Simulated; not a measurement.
# Ta5As4, revPBE: a self-consistent calculation at fixed positions

Program: an electronic-structure code (development build), plane waves with its own PAW datasets. The cell matches entry 8104117 of the Crystallography Open Database, at 0.965 times its volume per atom.

## Input

Lengths are in Å, energies in eV and positions fractional. Keys for the starting density, mixing and convergence are left out.

```yaml
crystal:
  lattice:
    - [-4.84034699, 4.84034699, 1.69435612]
    - [4.84034699, -4.84034699, 1.69435612]
    - [4.84034699, 4.84034699, -1.69435612]
  atoms:
    - { symbol: Ta, position: [0.0, 0.0, 0.0] }
    - { symbol: As, position: [0.284, 0.0518, 0.3358] }
    - { symbol: As, position: [0.0518, 0.716, 0.7678] }
    - { symbol: As, position: [0.716, 0.9482, 0.6642] }
    - { symbol: As, position: [0.9482, 0.284, 0.2322] }
    - { symbol: Ta, position: [0.3682, 0.305, 0.6732] }
    - { symbol: Ta, position: [0.305, 0.6318, 0.9368] }
    - { symbol: Ta, position: [0.6318, 0.695, 0.3268] }
    - { symbol: Ta, position: [0.695, 0.3682, 0.0632] }
kpoints:
  mp_grid: { grid: [6, 6, 3], shift: [0.0, 0.0, 0.0] }
magnetization:
  spin_polarized: false
scf:
  occupations: { method: gaussian, width: 0.0196 }
  lower_state_search: "off"
hamiltonian:
  pseudopotentials: { kind: paw }
  xc: revpbe
basis:
  ecutwfc: 420
```

## Result

- Free energy: -69151.2176 eV per cell, -7683.4686 eV per atom (its zero depends on the PAW datasets)
- Energy extrapolated to zero smearing: -69151.2172 eV per cell
- Valence electrons: 125
- k-points at the start of the run: 56
- Spin: not polarised

Electrons near each atom are the smooth valence density's integral over a sphere (radii in Å: Ta 1.40, As 1.40). The spheres may overlap, only waves up to 11 Å⁻¹ are summed, and the values aren't ionic charges.

| Atom | Electrons |
|---|---|
| Ta 1 | 11.55 |
| As 2 | 14.48 |
| As 3 | 14.48 |
| As 4 | 14.48 |
| As 5 | 14.48 |
| Ta 6 | 11.46 |
| Ta 7 | 11.46 |
| Ta 8 | 11.46 |
| Ta 9 | 11.46 |

Long-wave Fourier components of the smooth valence density, as its integral over the cell times exp(-iG·r), in electrons:

| h k l | d, Å | Re | Im |
|---|---|---|---|
| 0 0 1 | 6.845 | 10.5 | 0.00 |
| 1 -1 0 | 6.845 | 10.5 | 0.00 |
| 1 -1 1 | 4.840 | -9.76 | 0.00 |
| 1 -1 -1 | 4.840 | -9.76 | 0.00 |
| 0 0 2 | 3.423 | -21.8 | 0.00 |
| 2 -2 0 | 3.423 | -21.8 | 0.00 |
| 0 1 0 | 3.198 | 8.07 | 0.00 |
| 0 1 -1 | 3.198 | 8.07 | 0.00 |
| 1 0 0 | 3.198 | 8.06 | 0.00 |
| 1 0 -1 | 3.198 | 8.06 | 0.00 |
| 1 -1 2 | 3.061 | 13.4 | 0.00 |
| 1 -1 -2 | 3.061 | -4.47 | 0.00 |
| 2 -2 1 | 3.061 | -4.48 | 0.00 |
| 2 -2 -1 | 3.061 | 13.4 | 0.00 |

This state isn't known to be the ground state.
